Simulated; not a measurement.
# F6MgPd, r2SCAN with spin-orbit coupling: a self-consistent calculation at fixed positions

Program: an electronic-structure code (development build), plane waves with its own PAW datasets. The cell matches entry 1537398 of the Crystallography Open Database, at 0.988 times its volume per atom.

## Input

Lengths are in Å, energies in eV and positions fractional. Keys for the starting density, mixing and convergence are left out.

```yaml
crystal:
  lattice:
    - [2.480354, 4.296092, 0.0]
    - [-2.480354, 4.296092, 0.0]
    - [0.0, -2.864062, 4.475923]
  atoms:
    - { symbol: F, position: [0.244, 0.624, 0.775] }
    - { symbol: F, position: [0.907, 0.244, 0.775] }
    - { symbol: F, position: [0.624, 0.907, 0.775] }
    - { symbol: F, position: [0.756, 0.376, 0.225] }
    - { symbol: F, position: [0.093, 0.756, 0.225] }
    - { symbol: F, position: [0.376, 0.093, 0.225] }
    - { symbol: Mg, position: [0.5, 0.5, 0.5] }
    - { symbol: Pd, position: [0.0, 0.0, 0.0], spin: 1, spin_axis: [0.0, -0.53898, 0.84232] }
kpoints:
  mp_grid: { grid: [5, 5, 4], shift: [0.0, 0.0, 0.0] }
magnetization:
  noncollinear: true
  spin_orbit: true
scf:
  occupations: { method: fermi_dirac }
hamiltonian:
  pseudopotentials: { kind: paw_fr }
  xc: r2scan
basis:
  ecutwfc: 500
```

## Result

- Free energy: -13764.0055 eV per cell, -1720.5007 eV per atom (its zero depends on the PAW datasets)
- Energy extrapolated to zero smearing: -13764.0055 eV per cell
- Valence electrons: 70
- k-points at the start of the run: 51
- Spin: spinor wavefunctions, with every site's spin moment under 0.01 μB

Electrons near each atom are the smooth valence density's integral over a sphere (radii in Å: F 0.96, Mg 1.40, Pd 1.40). The spheres may overlap, only waves up to 11 Å⁻¹ are summed, and the values aren't ionic charges.

| Atom | Electrons |
|---|---|
| F 1 | 6.79 |
| F 2 | 6.79 |
| F 3 | 6.79 |
| F 4 | 6.79 |
| F 5 | 6.79 |
| F 6 | 6.79 |
| Mg 7 | 9.34 |
| Pd 8 | 18.90 |

Long-wave Fourier components of the smooth valence density, as its integral over the cell times exp(-iG·r), in electrons:

| h k l | d, Å | Re | Im |
|---|---|---|---|
| 0 0 1 | 4.476 | 12.0 | 0.00 |
| 0 1 0 | 4.092 | 7.70 | 0.00 |
| 1 0 0 | 4.092 | 7.70 | 0.00 |
| 1 1 -1 | 4.092 | 7.70 | 0.00 |
| 0 1 -1 | 3.619 | 23.5 | 0.00 |
| 1 0 -1 | 3.619 | 23.5 | 0.00 |
| 1 1 0 | 3.619 | 23.5 | 0.00 |
| 0 1 1 | 2.645 | 14.5 | 0.00 |
| 1 0 1 | 2.645 | 14.5 | 0.00 |
| 1 1 -2 | 2.645 | 14.5 | 0.00 |
| 1 -1 0 | 2.480 | 1.99 | 0.00 |
| 1 2 -1 | 2.480 | 1.99 | 0.00 |
| 2 1 -1 | 2.480 | 1.99 | 0.00 |
| 0 1 -2 | 2.277 | 1.80 | 0.00 |

This state isn't known to be the ground state.
